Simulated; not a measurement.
# Pb2Cs2I4Br2, PBE: a self-consistent calculation at fixed positions

Program: an electronic-structure code (development build), plane waves with its own PAW datasets. The cell is a slab in vacuum. It was generated, and needn't be a real material.

## Input

Lengths are in Å, energies in eV and positions fractional. Keys for the starting density, mixing and convergence are left out.

```yaml
crystal:
  lattice:
    - [5.9975, 0.0, 0.0]
    - [-0.051424, -16.720279, 0.0]
    - [0.0, 0.0, 14.565421]
  atoms:
    - { symbol: Pb, position: [0.969194, 0.100874, 0.261094] }
    - { symbol: Pb, position: [0.013846, 0.521576, 0.079751] }
    - { symbol: Cs, position: [0.345592, 0.837664, 0.3432] }
    - { symbol: Cs, position: [0.660587, 0.276315, 0.162889] }
    - { symbol: I, position: [0.977938, 0.888147, 0.120877] }
    - { symbol: I, position: [0.991627, 0.453016, 0.307915] }
    - { symbol: I, position: [0.002484, 0.149519, 0.021155] }
    - { symbol: I, position: [0.957898, 0.705897, 0.216989] }
    - { symbol: Br, position: [0.463992, 0.079597, 0.244701] }
    - { symbol: Br, position: [0.583069, 0.525884, 0.070107] }
kpoints:
  mp_grid: { grid: [3, 1, 1], shift: [0.5, 0.0, 0.0] }
magnetization:
  spin_polarized: false
scf:
  occupations: { method: fermi_dirac }
  lower_state_search: "off"
hamiltonian:
  pseudopotentials: { kind: paw }
  xc: pbe
basis:
  ecutwfc: 420
```

## Result

- Free energy: -70778.2201 eV per cell, -7077.8220 eV per atom (its zero depends on the PAW datasets)
- Energy extrapolated to zero smearing: -70778.1521 eV per cell
- Valence electrons: 128
- k-points at the start of the run: 2
- Spin: not polarised

Electrons near each atom are the smooth valence density's integral over a sphere (radii in Å: Pb 1.40, Cs 1.40, I 1.40, Br 1.40). The spheres may overlap, only waves up to 11 Å⁻¹ are summed, and the values aren't ionic charges.

| Atom | Electrons |
|---|---|
| Pb 1 | 11.77 |
| Pb 2 | 11.81 |
| Cs 3 | 6.67 |
| Cs 4 | 6.68 |
| I 5 | 14.99 |
| I 6 | 15.02 |
| I 7 | 15.03 |
| I 8 | 15.03 |
| Br 9 | 6.03 |
| Br 10 | 6.08 |

Long-wave Fourier components of the smooth valence density, as its integral over the cell times exp(-iG·r), in electrons:

| h k l | d, Å | Re | Im |
|---|---|---|---|
| 0 1 0 | 16.720 | 1.83 | -1.04 |
| 0 0 1 | 14.565 | 43.3 | -89.3 |
| 0 1 1 | 10.983 | 8.77 | -5.71 |
| 0 1 -1 | 10.983 | -2.97 | -4.84 |
| 0 2 0 | 8.360 | 12.4 | -12.7 |
| 0 0 2 | 7.283 | -24.0 | -28.9 |
| 0 2 1 | 7.251 | 0.17 | -21.5 |
| 0 2 -1 | 7.251 | 6.64 | -7.52 |
| 0 1 2 | 6.677 | 5.36 | -11.8 |
| 0 1 -2 | 6.677 | -8.55 | -6.99 |
| 1 0 0 | 5.997 | 63.3 | 9.41 |
| 1 -1 0 | 5.651 | -6.70 | -8.99 |
| 1 1 0 | 5.640 | 3.40 | -1.21 |
| 0 3 0 | 5.573 | -41.1 | -16.2 |

This state isn't known to be the ground state.
